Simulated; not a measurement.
# CrCs, PBE: a self-consistent calculation at fixed positions

Program: an electronic-structure code (development build), plane waves with its own PAW datasets. The cell is a known structure type with other elements put in, at an estimated volume. It was generated, and needn't be a real material.

## Input

Lengths are in Å, energies in eV and positions fractional. Keys for the starting density, mixing and convergence are left out.

```yaml
crystal:
  lattice:
    - [0.0, 2.890222, 2.890222]
    - [2.890222, 0.0, 2.890222]
    - [2.890222, 2.890222, 0.0]
  atoms:
    - { symbol: Cr, position: [0.0, 0.0, 0.0] }
    - { symbol: Cs, position: [0.5, 0.5, 0.5] }
kpoints:
  mp_grid: { grid: [5, 5, 5], shift: [0.0, 0.0, 0.0] }
magnetization:
  spin_polarized: false
scf:
  occupations: { method: fermi_dirac }
  lower_state_search: "off"
hamiltonian:
  pseudopotentials: { kind: paw }
  xc: pbe
basis:
  ecutwfc: 420
```

## Result

- Free energy: -9041.9168 eV per cell, -4520.9584 eV per atom (its zero depends on the PAW datasets)
- Energy extrapolated to zero smearing: -9041.8030 eV per cell
- Valence electrons: 23
- k-points at the start of the run: 10
- Spin: not polarised

Electrons near each atom are the smooth valence density's integral over a sphere (radii in Å: Cr 1.40, Cs 1.40). The spheres may overlap, only waves up to 11 Å⁻¹ are summed, and the values aren't ionic charges.

| Atom | Electrons |
|---|---|
| Cr 1 | 13.17 |
| Cs 2 | 6.84 |

Long-wave Fourier components of the smooth valence density, as its integral over the cell times exp(-iG·r), in electrons:

| h k l | d, Å | Re | Im |
|---|---|---|---|
| 0 0 1 | 3.337 | 6.51 | 0.00 |
| 0 1 0 | 3.337 | 6.51 | 0.00 |
| 1 0 0 | 3.337 | 6.51 | 0.00 |
| 1 1 1 | 3.337 | 6.51 | 0.00 |
| 0 1 1 | 2.890 | 11.8 | 0.00 |
| 1 0 1 | 2.890 | 11.8 | 0.00 |
| 1 1 0 | 2.890 | 11.8 | 0.00 |
| 0 1 -1 | 2.044 | 7.53 | 0.00 |
| 1 0 -1 | 2.044 | 7.53 | 0.00 |
| 1 1 2 | 2.044 | 7.53 | 0.00 |
| 1 -1 0 | 2.044 | 7.53 | 0.00 |
| 1 2 1 | 2.044 | 7.53 | 0.00 |
| 2 1 1 | 2.044 | 7.53 | 0.00 |
| 1 1 -1 | 1.743 | 5.66 | 0.00 |

This state isn't known to be the ground state.
